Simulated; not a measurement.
# TbAl2Ge2, r2SCAN: a self-consistent calculation at fixed positions

Program: an electronic-structure code (development build), plane waves with its own PAW datasets. The cell is strained, with displaced atoms. It was generated, and needn't be a real material.

## Input

Lengths are in Å, energies in eV and positions fractional. Keys for the starting density, mixing and convergence are left out.

```yaml
crystal:
  lattice:
    - [4.244856, -0.058239, 0.076365]
    - [-2.172865, 3.580185, -0.139332]
    - [0.120025, -0.183574, 6.571097]
  atoms:
    - { symbol: Tb, position: [0.014146, 0.001335, 0.005786], spin: 6.0 }
    - { symbol: Al, position: [0.352996, 0.684028, 0.654398] }
    - { symbol: Al, position: [0.660551, 0.300993, 0.363614] }
    - { symbol: Ge, position: [0.351916, 0.667817, 0.258619] }
    - { symbol: Ge, position: [0.667335, 0.33505, 0.727148] }
kpoints:
  mp_grid: { grid: [5, 5, 3], shift: [0.5, 0.0, 0.0] }
magnetization:
  spin_polarized: true
scf:
  occupations: { method: gaussian, width: 0.0368 }
hamiltonian:
  pseudopotentials: { kind: paw }
  xc: r2scan
basis:
  ecutwfc: 500
```

## Result

- Free energy: -19645.4793 eV per cell, -3929.0959 eV per atom (its zero depends on the PAW datasets)
- Energy extrapolated to zero smearing: -19645.4788 eV per cell
- Valence electrons: 53
- k-points at the start of the run: 38
- Spin: collinear
- Total spin moment of the cell: about 6.0 μB

Electrons near each atom are the smooth valence density's integral over a sphere (radii in Å: Tb 1.40, Al 1.40, Ge 1.40). The spheres may overlap, only waves up to 11 Å⁻¹ are summed, and the values aren't ionic charges. The spin moments are the program's own, from other spheres that don't overlap.

| Atom | Electrons | Spin moment, μB |
|---|---|---|
| Tb 1 | 16.76 | 5.94 |
| Al 2 | 2.28 | -0.01 |
| Al 3 | 2.31 | -0.01 |
| Ge 4 | 13.37 | -0.02 |
| Ge 5 | 13.43 | -0.01 |

Long-wave Fourier components of the smooth valence density, as the integral over the cell of the density times exp(-iG·r), in electrons:

| h k l | d, Å | Re | Im |
|---|---|---|---|
| 0 0 1 | 6.560 | 11.5 | -0.58 |
| 1 -1 0 | 3.683 | 2.37 | -0.47 |
| 1 0 0 | 3.599 | 0.20 | -0.40 |
| 0 1 0 | 3.546 | 1.62 | -0.04 |
| 1 -1 1 | 3.296 | 31.1 | -1.50 |
| 0 0 2 | 3.280 | -8.16 | -2.66 |
| 0 1 -1 | 3.195 | -3.19 | 1.36 |
| 1 0 1 | 3.157 | -2.61 | -1.38 |
| 1 0 -1 | 3.153 | 29.2 | -2.51 |
| 1 -1 -1 | 3.133 | -3.82 | 1.08 |
| 0 1 1 | 3.049 | 28.9 | 0.13 |
| 1 -1 2 | 2.525 | 14.7 | -1.40 |
| 0 1 -2 | 2.478 | 20.9 | -0.55 |
| 1 0 2 | 2.426 | 21.2 | -1.16 |

This state isn't known to be the ground state. An open f shell has many self-consistent states, and a run often ends in a higher one.
